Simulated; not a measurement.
# S8Y4, PBE: a self-consistent calculation at fixed positions

Program: an electronic-structure code (development build), plane waves with its own PAW datasets. The cell is a known structure type with other elements put in, then strained and with its atoms displaced. It was generated, and needn't be a real material.

## Input

Lengths are in Å, energies in eV and positions fractional. Keys for the starting density, mixing and convergence are left out.

```yaml
crystal:
  lattice:
    - [7.096574, -0.063021, -0.299733]
    - [-0.063773, 7.112339, -0.021287]
    - [-3.713012, 0.011899, 6.915096]
  atoms:
    - { symbol: S, position: [0.456797, 0.405754, 0.262377] }
    - { symbol: S, position: [0.554877, 0.907208, 0.249922] }
    - { symbol: S, position: [0.552832, 0.613545, 0.744836] }
    - { symbol: S, position: [0.446524, 0.105204, 0.757672] }
    - { symbol: "Y", position: [0.22161, 0.122993, 0.987275] }
    - { symbol: "Y", position: [0.75614, 0.62653, 0.514928] }
    - { symbol: "Y", position: [0.76687, 0.859824, 0.016009] }
    - { symbol: "Y", position: [0.240856, 0.373891, 0.494365] }
    - { symbol: S, position: [0.988096, 0.15987, 0.168551] }
    - { symbol: S, position: [0.002754, 0.654397, 0.321318] }
    - { symbol: S, position: [0.004926, 0.83633, 0.828457] }
    - { symbol: S, position: [0.997932, 0.340806, 0.659351] }
kpoints:
  mp_grid: { grid: [3, 3, 3], shift: [0.0, 0.5, 0.5] }
magnetization:
  spin_polarized: false
scf:
  occupations: { method: fermi_dirac }
  lower_state_search: "off"
hamiltonian:
  pseudopotentials: { kind: paw }
  xc: pbe
basis:
  ecutwfc: 420
```

## Result

- Free energy: -22626.4762 eV per cell, -1885.5397 eV per atom (its zero depends on the PAW datasets)
- Energy extrapolated to zero smearing: -22626.2455 eV per cell
- Valence electrons: 92
- k-points at the start of the run: 14
- Spin: not polarised

Electrons near each atom are the smooth valence density's integral over a sphere (radii in Å: S 1.32, Y 1.40). The spheres may overlap, only waves up to 11 Å⁻¹ are summed, and the values aren't ionic charges.

| Atom | Electrons |
|---|---|
| S 1 | 5.22 |
| S 2 | 5.18 |
| S 3 | 5.28 |
| S 4 | 5.17 |
| Y 5 | 8.91 |
| Y 6 | 8.94 |
| Y 7 | 8.95 |
| Y 8 | 8.93 |
| S 9 | 5.32 |
| S 10 | 5.33 |
| S 11 | 5.38 |
| S 12 | 5.34 |

Long-wave Fourier components of the smooth valence density, as its integral over the cell times exp(-iG·r), in electrons:

| h k l | d, Å | Re | Im |
|---|---|---|---|
| 0 1 0 | 7.111 | -0.54 | 0.86 |
| 0 0 1 | 6.752 | -0.41 | 0.09 |
| 1 0 -1 | 6.454 | 0.76 | 0.33 |
| 1 0 0 | 6.110 | 4.44 | 0.64 |
| 0 1 -1 | 4.913 | 26.8 | 1.03 |
| 0 1 1 | 4.880 | 26.6 | 0.88 |
| 1 -1 -1 | 4.811 | 0.02 | -1.56 |
| 1 1 -1 | 4.748 | -0.45 | 0.22 |
| 1 -1 0 | 4.678 | 25.2 | 0.09 |
| 1 1 0 | 4.592 | -23.6 | -0.95 |
| 1 0 -2 | 3.920 | 3.80 | 0.80 |
| 1 0 1 | 3.690 | 2.21 | 0.05 |
| 0 2 0 | 3.556 | -2.76 | -0.62 |
| 2 0 -1 | 3.543 | -0.02 | 0.10 |

This state isn't known to be the ground state.
